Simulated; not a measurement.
# Si2, r2SCANh: a self-consistent calculation at fixed positions

Program: an electronic-structure code (development build), plane waves with its own PAW datasets. The cell is a known structure type with other elements put in, at an estimated volume. It was generated, and needn't be a real material.

## Input

Lengths are in Å, energies in eV and positions fractional. Keys for the starting density, mixing and convergence are left out.

```yaml
crystal:
  lattice:
    - [0.0, 2.660153, 2.660153]
    - [2.660153, 0.0, 2.660153]
    - [2.660153, 2.660153, 0.0]
  atoms:
    - { symbol: Si, position: [0.0, 0.0, 0.0] }
    - { symbol: Si, position: [0.25, 0.25, 0.25] }
kpoints:
  mp_grid: { grid: [4, 4, 4], shift: [0, 0, 0] }
magnetization:
  spin_polarized: false
scf:
  occupations: { method: gaussian, width: 0.0356 }
hamiltonian:
  pseudopotentials: { kind: paw }
  xc: r2scanh
basis:
  ecutwfc: 500
```

## Result

The hybrid ran on the mesh above. Its free energy and density were then corrected to a 6×6×6 mesh, by adding the change that an r2SCAN run showed between the two meshes.

- Free energy: -1277.9180 eV per cell, -638.9590 eV per atom (its zero depends on the PAW datasets)
- Valence electrons: 8
- k-points at the start of the run: 8
- Spin: not polarised

Electrons near each atom are the smooth valence density's integral over a sphere (radii in Å: Si 1.40). The spheres may overlap, only waves up to 11 Å⁻¹ are summed, and the values aren't ionic charges.

| Atom | Electrons |
|---|---|
| Si 1 | 3.73 |
| Si 2 | 3.73 |

Long-wave Fourier components of the smooth valence density, as its integral over the cell times exp(-iG·r), in electrons:

| h k l | d, Å | Re | Im |
|---|---|---|---|
| 0 0 1 | 3.072 | 1.20 | -1.20 |
| 0 1 0 | 3.072 | 1.20 | -1.20 |
| 1 0 0 | 3.072 | 1.20 | -1.20 |
| 1 1 1 | 3.072 | 1.20 | 1.20 |
| 0 1 -1 | 1.881 | -0.15 | 0.00 |
| 1 0 -1 | 1.881 | -0.15 | 0.00 |
| 1 1 2 | 1.881 | -0.15 | 0.00 |
| 1 2 1 | 1.881 | -0.15 | 0.00 |
| 1 -1 0 | 1.881 | -0.15 | 0.00 |
| 2 1 1 | 1.881 | -0.15 | 0.00 |
| 0 1 2 | 1.604 | -0.27 | -0.27 |
| 0 2 1 | 1.604 | -0.27 | -0.27 |
| 1 0 2 | 1.604 | -0.27 | -0.27 |
| 1 1 -1 | 1.604 | -0.27 | 0.27 |

This state isn't known to be the ground state.
